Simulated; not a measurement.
# Ru3Cl2, r2SCAN: a self-consistent calculation at fixed positions

Program: an electronic-structure code (development build), plane waves with its own PAW datasets. The cell is a crystal's, with a point defect. It was generated, and needn't be a real material.

## Input

Lengths are in Å, energies in eV and positions fractional. Keys for the starting density, mixing and convergence are left out.

```yaml
crystal:
  lattice:
    - [-0.014216, 3.690052, 3.754436]
    - [3.74833, -0.004621, 3.744841]
    - [3.754348, 3.686475, -0.01064]
  atoms:
    - { symbol: Ru, position: [0.608897, 0.627355, 0.656052] }
    - { symbol: Ru, position: [0.168218, 0.666169, 0.570809] }
    - { symbol: Ru, position: [0.603414, 0.649771, 0.114586] }
    - { symbol: Cl, position: [0.034274, 0.953015, 0.007057] }
    - { symbol: Cl, position: [0.242436, 0.265734, 0.219784] }
kpoints:
  mp_grid: { grid: [4, 4, 4], shift: [0.5, 0.0, 0.5] }
magnetization:
  spin_polarized: false
scf:
  occupations: { method: gaussian, width: 0.1391 }
  lower_state_search: "off"
hamiltonian:
  pseudopotentials: { kind: paw }
  xc: r2scan
basis:
  ecutwfc: 500
```

## Result

- Free energy: -19832.2771 eV per cell, -3966.4554 eV per atom (its zero depends on the PAW datasets)
- Energy extrapolated to zero smearing: -19832.2279 eV per cell
- Valence electrons: 62
- k-points at the start of the run: 32
- Spin: not polarised

Electrons near each atom are the smooth valence density's integral over a sphere (radii in Å: Ru 1.40, Cl 1.28). The spheres may overlap, only waves up to 11 Å⁻¹ are summed, and the values aren't ionic charges.

| Atom | Electrons |
|---|---|
| Ru 1 | 14.91 |
| Ru 2 | 14.95 |
| Ru 3 | 14.95 |
| Cl 4 | 6.15 |
| Cl 5 | 6.13 |

Long-wave Fourier components of the smooth valence density, as its integral over the cell times exp(-iG·r), in electrons:

| h k l | d, Å | Re | Im |
|---|---|---|---|
| 1 0 0 | 4.322 | -8.26 | -1.59 |
| 0 0 1 | 4.317 | -2.79 | 2.27 |
| 0 1 0 | 4.308 | -17.7 | 25.8 |
| 1 1 1 | 4.301 | -4.54 | -3.16 |
| 0 1 1 | 3.758 | -0.54 | -10.4 |
| 1 1 0 | 3.755 | 6.56 | -12.3 |
| 1 0 1 | 3.691 | -4.11 | 8.89 |
| 1 0 -1 | 2.663 | -1.56 | 6.03 |
| 1 2 1 | 2.649 | 13.2 | -2.55 |
| 1 -1 0 | 2.636 | 13.4 | 2.68 |
| 0 1 -1 | 2.632 | 12.5 | -1.32 |
| 2 1 1 | 2.632 | -2.01 | 5.51 |
| 1 1 2 | 2.630 | -2.50 | 3.77 |
| 1 -1 -1 | 2.267 | 8.82 | 3.65 |

This state isn't known to be the ground state.
